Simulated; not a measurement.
# NiV2Se4, PBE: a self-consistent calculation at fixed positions

Program: an electronic-structure code (development build), plane waves with its own PAW datasets. The cell matches entry 4344328 of the Crystallography Open Database, at 1.029 times its volume per atom.

## Input

Lengths are in Å, energies in eV and positions fractional. Keys for the starting density, mixing and convergence are left out.

```yaml
crystal:
  lattice:
    - [6.53196273, 1.73509204, 0.0]
    - [6.53196273, -1.73509204, 0.0]
    - [2.79602737, 0.0, -5.53519098]
  atoms:
    - { symbol: Ni, position: [0.0, 0.0, 0.0], spin: 2, spin_axis: [0.83901, -0.54221, -0.04554] }
    - { symbol: V, position: [0.7408, 0.7408, 0.3049], spin: 2, spin_axis: [-0.02073, -0.43977, -0.89787] }
    - { symbol: V, position: [0.2592, 0.2592, 0.6951], spin: 2, spin_axis: [0.24773, -0.0843, -0.96516] }
    - { symbol: Se, position: [0.6375, 0.6375, 0.027] }
    - { symbol: Se, position: [0.3625, 0.3625, 0.973] }
    - { symbol: Se, position: [0.1108, 0.1108, 0.5512] }
    - { symbol: Se, position: [0.8892, 0.8892, 0.4488] }
kpoints:
  mp_grid: { grid: [5, 5, 3], shift: [0.5, 0.5, 0.0] }
magnetization:
  noncollinear: true
  spin_orbit: false
scf:
  occupations: { method: fermi_dirac }
hamiltonian:
  pseudopotentials: { kind: paw }
  xc: pbe
basis:
  ecutwfc: 420
```

## Result

- Free energy: -33544.9681 eV per cell, -4792.1383 eV per atom (its zero depends on the PAW datasets)
- Energy extrapolated to zero smearing: -33544.8643 eV per cell
- Valence electrons: 108
- k-points at the start of the run: 45
- Spin: spinor wavefunctions
- Total spin moment of the cell: about (0.2, -0.5, -1.6) μB

Electrons near each atom are the smooth valence density's integral over a sphere (radii in Å: Ni 1.38, V 1.40, Se 1.40). The spheres may overlap, only waves up to 11 Å⁻¹ are summed, and the values aren't ionic charges. The spin moments are the program's own, under a smooth weight round each atom that overlaps its neighbours', so an atom can show some of a neighbour's spin and they needn't add up to the total.

| Atom | Electrons | Spin moment (x, y, z), μB |
|---|---|---|
| Ni 1 | 17.57 | 0.01, -0.02, -0.07 |
| V 2 | 12.33 | 0.03, -0.27, -0.63 |
| V 3 | 12.33 | 0.15, -0.11, -0.66 |
| Se 4 | 15.10 | 0.00, 0.00, 0.00 |
| Se 5 | 15.10 | 0.00, 0.00, 0.00 |
| Se 6 | 15.22 | 0.00, 0.00, 0.00 |
| Se 7 | 15.22 | 0.00, 0.00, 0.00 |

Long-wave Fourier components of the smooth valence density, as its integral over the cell times exp(-iG·r), in electrons:

| h k l | d, Å | Re | Im |
|---|---|---|---|
| 1 1 0 | 5.830 | -5.33 | 0.00 |
| 0 0 1 | 5.535 | 9.85 | 0.00 |
| 1 1 1 | 5.414 | 16.4 | 0.00 |
| 1 1 -1 | 3.333 | 11.4 | 0.00 |
| 0 1 0 | 3.326 | 15.9 | 0.00 |
| 1 0 0 | 3.326 | 15.9 | 0.00 |
| 2 2 1 | 3.254 | 14.7 | 0.00 |
| 1 1 2 | 3.099 | 7.53 | 0.00 |
| 0 1 1 | 3.028 | 7.05 | 0.00 |
| 1 0 1 | 3.028 | 7.05 | 0.00 |
| 2 2 0 | 2.915 | -11.1 | 0.00 |
| 0 0 2 | 2.768 | 36.9 | 0.00 |
| 2 2 2 | 2.707 | -36.3 | 0.00 |
| 0 1 -1 | 2.702 | -35.5 | 0.00 |

This state isn't known to be the ground state.
